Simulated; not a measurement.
# Mg4Si2, PBEsol: a self-consistent calculation at fixed positions

Program: an electronic-structure code (development build), plane waves with its own PAW datasets. The cell is a crystal's, with a point defect. It was generated, and needn't be a real material.

## Input

Lengths are in Å, energies in eV and positions fractional. Keys for the starting density, mixing and convergence are left out.

```yaml
crystal:
  lattice:
    - [-3.123739, 6.283804, 3.156216]
    - [3.170009, 0.004596, 3.193293]
    - [3.18052, 3.17325, -0.005914]
  atoms:
    - { symbol: Mg, position: [0.11875, 0.385206, 0.257291] }
    - { symbol: Si, position: [0.610486, 0.90199, 0.256449] }
    - { symbol: Mg, position: [0.411459, 0.156739, 0.770708] }
    - { symbol: Mg, position: [0.881383, 0.649278, 0.710058] }
    - { symbol: Si, position: [0.976353, 0.015664, 0.033044] }
    - { symbol: Mg, position: [0.5064, 0.470351, 0.025112] }
kpoints:
  mp_grid: { grid: [3, 5, 5], shift: [0.0, 0.0, 0.0] }
magnetization:
  spin_polarized: false
scf:
  occupations: { method: fermi_dirac }
  lower_state_search: "off"
hamiltonian:
  pseudopotentials: { kind: paw }
  xc: pbesol
basis:
  ecutwfc: 420
```

## Result

- Free energy: -8889.5847 eV per cell, -1481.5975 eV per atom (its zero depends on the PAW datasets)
- Energy extrapolated to zero smearing: -8889.5504 eV per cell
- Valence electrons: 48
- k-points at the start of the run: 38
- Spin: not polarised

Electrons near each atom are the smooth valence density's integral over a sphere (radii in Å: Mg 1.40, Si 1.40). The spheres may overlap, only waves up to 11 Å⁻¹ are summed, and the values aren't ionic charges.

| Atom | Electrons |
|---|---|
| Mg 1 | 8.95 |
| Si 2 | 3.16 |
| Mg 3 | 8.97 |
| Mg 4 | 9.01 |
| Si 5 | 3.28 |
| Mg 6 | 9.27 |

Long-wave Fourier components of the smooth valence density, as its integral over the cell times exp(-iG·r), in electrons:

| h k l | d, Å | Re | Im |
|---|---|---|---|
| 1 0 0 | 7.264 | -2.79 | -1.95 |
| 0 1 0 | 3.846 | -10.5 | -5.98 |
| 0 1 1 | 3.830 | -7.90 | 1.09 |
| 1 0 1 | 3.829 | -13.5 | -5.57 |
| 0 0 1 | 3.677 | 8.00 | 4.03 |
| 1 1 1 | 3.668 | 6.53 | -5.12 |
| 1 -1 0 | 3.660 | 8.57 | -7.31 |
| 2 0 0 | 3.632 | 14.3 | 5.08 |
| 1 1 0 | 3.187 | -13.7 | 5.85 |
| 1 -1 -1 | 3.163 | -14.3 | -1.09 |
| 2 0 1 | 3.156 | -13.2 | 0.74 |
| 1 0 -1 | 2.916 | -3.25 | 3.31 |
| 2 1 1 | 2.906 | 3.50 | 6.50 |
| 2 -1 0 | 2.892 | -0.23 | 8.33 |

This state isn't known to be the ground state.
